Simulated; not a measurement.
# O6Ge2Cu2, a composed functional: a self-consistent calculation at fixed positions

Program: an electronic-structure code (development build), plane waves with its own PAW datasets. The cell is disordered. It was generated, and needn't be a real material.

## Input

Lengths are in Å, energies in eV and positions fractional. Keys for the starting density, mixing and convergence are left out.

```yaml
crystal:
  lattice:
    - [4.994781, -0.324288, -0.262699]
    - [0.308051, 4.658619, 0.620151]
    - [-0.439927, 0.893495, 5.540394]
  atoms:
    - { symbol: O, position: [0.527621, 0.914141, 0.446274] }
    - { symbol: O, position: [0.620488, 0.604354, 0.071934] }
    - { symbol: O, position: [0.708609, 0.971165, 0.836719] }
    - { symbol: O, position: [0.231502, 0.913602, 0.634764] }
    - { symbol: O, position: [0.722177, 0.607888, 0.735861] }
    - { symbol: O, position: [0.400055, 0.927091, 0.101456] }
    - { symbol: Ge, position: [0.798226, 0.31178, 0.469728] }
    - { symbol: Ge, position: [0.315859, 0.447519, 0.572061] }
    - { symbol: Cu, position: [0.954254, 0.888445, 0.252608] }
    - { symbol: Cu, position: [0.14954, 0.480119, 0.016209] }
kpoints:
  mp_grid: { grid: [4, 4, 4], shift: [0.5, 0.0, 0.0] }
magnetization:
  spin_polarized: false
scf:
  occupations: { method: fermi_dirac, width: 0.0653 }
  lower_state_search: "off"
hamiltonian:
  pseudopotentials: { kind: paw }
  xc:
    exchange: { pbe: { weight: 1.0, kappa: 0.789, mu: 0.2045 } }
    correlation: pbe
basis:
  ecutwfc: 420
```

## Result

- Free energy: -25187.0925 eV per cell, -2518.7092 eV per atom (its zero depends on the PAW datasets)
- Energy extrapolated to zero smearing: -25187.0505 eV per cell
- Valence electrons: 102
- k-points at the start of the run: 32
- Spin: not polarised

Electrons near each atom are the smooth valence density's integral over a sphere (radii in Å: O 0.95, Ge 1.40, Cu 1.40). The spheres may overlap, only waves up to 11 Å⁻¹ are summed, and the values aren't ionic charges.

| Atom | Electrons |
|---|---|
| O 1 | 5.29 |
| O 2 | 5.29 |
| O 3 | 5.29 |
| O 4 | 5.34 |
| O 5 | 5.32 |
| O 6 | 5.24 |
| Ge 7 | 12.63 |
| Ge 8 | 12.52 |
| Cu 9 | 18.05 |
| Cu 10 | 17.92 |

Long-wave Fourier components of the smooth valence density, as the integral over the cell of the density times exp(-iG·r), in electrons:

| h k l | d, Å | Re | Im |
|---|---|---|---|
| 0 0 1 | 5.345 | -2.91 | -9.17 |
| 1 0 0 | 4.960 | 10.0 | -1.91 |
| 0 1 0 | 4.516 | -8.34 | 9.32 |
| 0 1 1 | 4.064 | 0.86 | -1.64 |
| 1 0 -1 | 3.929 | 2.65 | 5.83 |
| 1 0 1 | 3.400 | 10.7 | -22.7 |
| 1 1 0 | 3.400 | -0.40 | 13.6 |
| 1 -1 0 | 3.282 | 1.02 | 12.6 |
| 1 -1 -1 | 3.271 | 6.16 | 13.6 |
| 0 1 -1 | 3.050 | -13.1 | 21.9 |
| 1 1 1 | 3.030 | -11.5 | -0.44 |
| 1 1 -1 | 2.730 | -22.9 | 13.8 |
| 0 0 2 | 2.673 | 14.0 | -11.5 |
| 0 1 2 | 2.653 | -25.2 | -9.15 |

This state isn't known to be the ground state.
